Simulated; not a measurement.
# Tl3S6Cr3, r2SCAN: a self-consistent calculation at fixed positions

Program: an electronic-structure code (development build), plane waves with its own PAW datasets. The cell is a slab in vacuum. It was generated, and needn't be a real material.

## Input

Lengths are in Å, energies in eV and positions fractional. Keys for the starting density, mixing and convergence are left out.

```yaml
crystal:
  lattice:
    - [3.553118, 0.0, 0.0]
    - [-1.765095, -3.172852, 0.0]
    - [0.0, 0.0, 36.89754314]
  atoms:
    - { symbol: Tl, position: [0.879004, 0.043937, 0.23036764] }
    - { symbol: Tl, position: [0.27126, 0.81315, 0.43446384] }
    - { symbol: Tl, position: [0.640307, 0.395039, 0.63086696] }
    - { symbol: S, position: [0.953432, 0.117517, 0.36413858] }
    - { symbol: S, position: [0.353057, 0.712461, 0.5706513] }
    - { symbol: S, position: [0.591101, 0.330072, 0.76963236] }
    - { symbol: Cr, position: [0.270853, 0.72407, 0.3314596] }
    - { symbol: Cr, position: [0.646752, 0.385334, 0.52868581] }
    - { symbol: Cr, position: [0.00805, 0.987508, 0.73750557] }
    - { symbol: S, position: [0.599681, 0.373569, 0.30142968] }
    - { symbol: S, position: [0.820213, 0.960968, 0.49772252] }
    - { symbol: S, position: [0.386495, 0.632211, 0.70521895] }
kpoints:
  mp_grid: { grid: [6, 6, 1], shift: [0.0, 0.0, 0.0] }
magnetization:
  spin_polarized: false
scf:
  occupations: { method: fermi_dirac, width: 0.0145 }
  lower_state_search: "off"
hamiltonian:
  pseudopotentials: { kind: paw }
  xc: r2scan
efield:
  axis: 3
  dipole_correction: true
basis:
  ecutwfc: 500
```

## Result

- Free energy: -49960.3880 eV per cell, -4163.3657 eV per atom (its zero depends on the PAW datasets)
- Energy extrapolated to zero smearing: -49960.3829 eV per cell
- Valence electrons: 117
- k-points at the start of the run: 20
- Spin: not polarised

Electrons near each atom are the smooth valence density's integral over a sphere (radii in Å: Tl 1.40, S 1.32, Cr 1.40). The spheres may overlap, only waves up to 11 Å⁻¹ are summed, and the values aren't ionic charges.

| Atom | Electrons |
|---|---|
| Tl 1 | 11.16 |
| Tl 2 | 11.19 |
| Tl 3 | 11.18 |
| S 4 | 5.39 |
| S 5 | 5.28 |
| S 6 | 5.35 |
| Cr 7 | 13.54 |
| Cr 8 | 13.39 |
| Cr 9 | 13.53 |
| S 10 | 5.43 |
| S 11 | 5.51 |
| S 12 | 5.40 |

Long-wave Fourier components of the smooth valence density, as its integral over the cell times exp(-iG·r), in electrons:

| h k l | d, Å | Re | Im |
|---|---|---|---|
| 0 0 1 | 36.898 | -58.8 | -0.32 |
| 0 0 2 | 18.449 | -19.1 | 1.62 |
| 0 0 3 | 12.299 | 10.9 | -1.80 |
| 0 0 4 | 9.224 | 22.1 | -6.65 |
| 0 0 5 | 7.380 | -8.75 | 17.8 |
| 0 0 6 | 6.150 | -5.74 | -9.23 |
| 0 0 7 | 5.271 | -9.33 | -13.7 |
| 0 0 8 | 4.612 | 9.04 | 10.5 |
| 0 0 9 | 4.100 | 14.5 | 24.3 |
| 0 0 10 | 3.690 | -18.3 | -41.3 |
| 0 0 11 | 3.354 | 1.76 | 18.4 |
| 0 1 0 | 3.173 | 3.69 | 3.35 |
| 0 1 1 | 3.161 | 15.4 | -9.90 |
| 0 1 -1 | 3.161 | -1.74 | 1.82 |

This state isn't known to be the ground state.
